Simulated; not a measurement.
# TlAlF4, PBE: a self-consistent calculation at fixed positions

Program: an electronic-structure code (development build), plane waves with its own PAW datasets. The cell is strained, with displaced atoms. It was generated, and needn't be a real material.

## Input

Lengths are in Å, energies in eV and positions fractional. Keys for the starting density, mixing and convergence are left out.

```yaml
crystal:
  lattice:
    - [3.705291, -0.004336, -0.005602]
    - [-0.004336, 3.662315, -0.01096]
    - [-0.009845, -0.019263, 6.627821]
  atoms:
    - { symbol: Tl, position: [0.503154, 0.505545, 0.502418] }
    - { symbol: Al, position: [0.012875, 0.98394, 0.006854] }
    - { symbol: F, position: [0.509288, 0.002164, 0.998503] }
    - { symbol: F, position: [0.010066, 0.494895, 0.995817] }
    - { symbol: F, position: [0.999734, 0.994232, 0.274617] }
    - { symbol: F, position: [0.998134, 0.994303, 0.724043] }
kpoints:
  mp_grid: { grid: [5, 5, 3], shift: [0.0, 0.5, 0.5] }
magnetization:
  spin_polarized: false
scf:
  occupations: { method: fermi_dirac }
  lower_state_search: "off"
hamiltonian:
  pseudopotentials: { kind: paw }
  xc: pbe
basis:
  ecutwfc: 420
```

## Result

- Free energy: -15221.8088 eV per cell, -2536.9681 eV per atom (its zero depends on the PAW datasets)
- Energy extrapolated to zero smearing: -15221.8088 eV per cell
- Valence electrons: 44
- k-points at the start of the run: 38
- Spin: not polarised

Electrons near each atom are the smooth valence density's integral over a sphere (radii in Å: Tl 1.40, Al 1.40, F 0.96). The spheres may overlap, only waves up to 11 Å⁻¹ are summed, and the values aren't ionic charges.

| Atom | Electrons |
|---|---|
| Tl 1 | 11.08 |
| Al 2 | 4.21 |
| F 3 | 6.80 |
| F 4 | 6.81 |
| F 5 | 6.74 |
| F 6 | 6.71 |

Long-wave Fourier components of the smooth valence density, as its integral over the cell times exp(-iG·r), in electrons:

| h k l | d, Å | Re | Im |
|---|---|---|---|
| 0 0 1 | 6.628 | 2.18 | 0.33 |
| 1 0 0 | 3.705 | 4.55 | 0.15 |
| 0 1 0 | 3.662 | 4.55 | 0.53 |
| 0 0 2 | 3.314 | 8.64 | 0.03 |
| 1 0 -1 | 3.238 | 6.18 | -0.18 |
| 1 0 1 | 3.230 | 6.05 | -0.27 |
| 0 1 -1 | 3.213 | 6.06 | -0.29 |
| 0 1 1 | 3.197 | 6.04 | -0.75 |
| 1 -1 0 | 2.608 | 6.08 | 0.45 |
| 1 1 0 | 2.602 | 6.04 | 0.65 |
| 1 0 -2 | 2.474 | -14.7 | -0.21 |
| 1 0 2 | 2.466 | -14.6 | 0.23 |
| 0 1 -2 | 2.465 | -14.7 | -0.24 |
| 0 1 2 | 2.450 | -14.5 | -0.45 |

This state isn't known to be the ground state.
